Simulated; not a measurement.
# Co, PBE: a self-consistent calculation at fixed positions

Program: an electronic-structure code (development build), plane waves with its own PAW datasets. The system is an isolated atom, molecule or cluster in a periodic box.

## Input

Lengths are in Å, energies in eV and positions fractional. Keys for the starting density, mixing and convergence are left out.

```yaml
crystal:
  lattice:
    - [8.700485, 0.0, 0.0]
    - [0.0, 8.700485, 0.0]
    - [0.0, 0.0, 8.700485]
  atoms:
    - { symbol: Co, position: [0.5, 0.5, 0.5], spin: 3.0 }
kpoints:
  mp_grid: { grid: [1, 1, 1], shift: [0.0, 0.0, 0.0] }
magnetization:
  spin_polarized: true
scf:
  occupations: { method: fermi_dirac }
hamiltonian:
  pseudopotentials: { kind: paw }
  xc: pbe
basis:
  ecutwfc: 420
```

## Result

- Free energy: -5121.2223 eV per cell, -5121.2223 eV per atom (its zero depends on the PAW datasets)
- Energy extrapolated to zero smearing: -5121.1407 eV per cell
- Valence electrons: 17
- k-points at the start of the run: 1 (the crystal's symmetry wasn't imposed)
- Spin: collinear
- Total spin moment of the cell: about 3.0 μB

Electrons near each atom are the smooth valence density's integral over a sphere (radii in Å: Co 1.39). The spheres may overlap, only waves up to 11 Å⁻¹ are summed, and the values aren't ionic charges. The spin moments are the program's own, from other spheres that don't overlap.

| Atom | Electrons | Spin moment, μB |
|---|---|---|
| Co 1 | 15.72 | 3.00 |

Long-wave Fourier components of the smooth valence density, as its integral over the cell times exp(-iG·r), in electrons:

| h k l | d, Å | Re | Im |
|---|---|---|---|
| 0 0 1 | 8.700 | -16.2 | 0.00 |
| 0 1 0 | 8.700 | -16.2 | 0.00 |
| 1 0 0 | 8.700 | -16.2 | 0.00 |
| 0 1 1 | 6.152 | 15.5 | 0.00 |
| 0 1 -1 | 6.152 | 15.5 | 0.00 |
| 1 0 1 | 6.152 | 15.5 | 0.00 |
| 1 0 -1 | 6.152 | 15.5 | 0.00 |
| 1 1 0 | 6.152 | 15.5 | 0.00 |
| 1 -1 0 | 6.152 | 15.5 | 0.00 |
| 1 1 1 | 5.023 | -15.0 | 0.00 |
| 1 1 -1 | 5.023 | -14.9 | 0.00 |
| 1 -1 1 | 5.023 | -14.9 | 0.00 |
| 1 -1 -1 | 5.023 | -14.9 | 0.00 |
| 0 0 2 | 4.350 | 14.4 | 0.00 |

This state isn't known to be the ground state.
